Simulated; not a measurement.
# Se4Na6Au2, r2SCAN: a self-consistent calculation at fixed positions

Program: an electronic-structure code (development build), plane waves with its own PAW datasets. The cell is a known structure type with other elements put in, at an estimated volume. It was generated, and needn't be a real material.

## Input

Lengths are in Å, energies in eV and positions fractional. Keys for the starting density, mixing and convergence are left out.

```yaml
crystal:
  lattice:
    - [3.93273, 2.270562, 5.734089]
    - [-3.93273, 2.270562, 5.734089]
    - [0.0, -4.541125, 5.734089]
  atoms:
    - { symbol: Se, position: [0.138, 0.138, 0.138] }
    - { symbol: Se, position: [0.362, 0.362, 0.362] }
    - { symbol: Se, position: [0.862, 0.862, 0.862] }
    - { symbol: Se, position: [0.638, 0.638, 0.638] }
    - { symbol: Na, position: [0.97, 0.53, 0.25] }
    - { symbol: Na, position: [0.25, 0.97, 0.53] }
    - { symbol: Na, position: [0.53, 0.25, 0.97] }
    - { symbol: Na, position: [0.03, 0.47, 0.75] }
    - { symbol: Na, position: [0.75, 0.03, 0.47] }
    - { symbol: Na, position: [0.47, 0.75, 0.03] }
    - { symbol: Au, position: [0.0, 0.0, 0.0] }
    - { symbol: Au, position: [0.5, 0.5, 0.5] }
kpoints:
  mp_grid: { grid: [3, 3, 3], shift: [0.5, 0.5, 0.5] }
magnetization:
  spin_polarized: false
scf:
  occupations: { method: fermi_dirac, width: 0.0217 }
  lower_state_search: "off"
hamiltonian:
  pseudopotentials: { kind: paw }
  xc: r2scan
basis:
  ecutwfc: 500
```

## Result

- Free energy: -57183.5182 eV per cell, -4765.2932 eV per atom (its zero depends on the PAW datasets)
- Energy extrapolated to zero smearing: -57183.5182 eV per cell
- Valence electrons: 156
- k-points at the start of the run: 6
- Spin: not polarised

Electrons near each atom are the smooth valence density's integral over a sphere (radii in Å: Se 1.40, Na 1.40, Au 1.40). The spheres may overlap, only waves up to 11 Å⁻¹ are summed, and the values aren't ionic charges.

| Atom | Electrons |
|---|---|
| Se 1 | 15.18 |
| Se 2 | 15.18 |
| Se 3 | 15.18 |
| Se 4 | 15.18 |
| Na 5 | 8.24 |
| Na 6 | 8.24 |
| Na 7 | 8.24 |
| Na 8 | 8.24 |
| Na 9 | 8.24 |
| Na 10 | 8.24 |
| Au 11 | 17.99 |
| Au 12 | 17.99 |

Long-wave Fourier components of the smooth valence density, as the integral over the cell of the density times exp(-iG·r), in electrons:

| h k l | d, Å | Re | Im |
|---|---|---|---|
| 1 0 1 | 5.340 | 13.3 | 0.00 |
| 1 1 0 | 5.340 | 13.3 | 0.00 |
| 0 1 1 | 5.340 | 13.3 | 0.00 |
| 0 1 -1 | 3.933 | 60.1 | 0.00 |
| 1 0 -1 | 3.933 | 60.1 | 0.00 |
| 1 -1 0 | 3.933 | 60.1 | 0.00 |
| 1 1 2 | 3.636 | -10.5 | 0.00 |
| 1 2 1 | 3.636 | -10.5 | 0.00 |
| 2 1 1 | 3.636 | -10.5 | 0.00 |
| 0 1 2 | 3.243 | 32.0 | 0.00 |
| 0 2 1 | 3.243 | -32.0 | 0.00 |
| 1 0 2 | 3.243 | -32.0 | 0.00 |
| 1 2 0 | 3.243 | 32.0 | 0.00 |
| 2 0 1 | 3.243 | 32.0 | 0.00 |

This state isn't known to be the ground state.
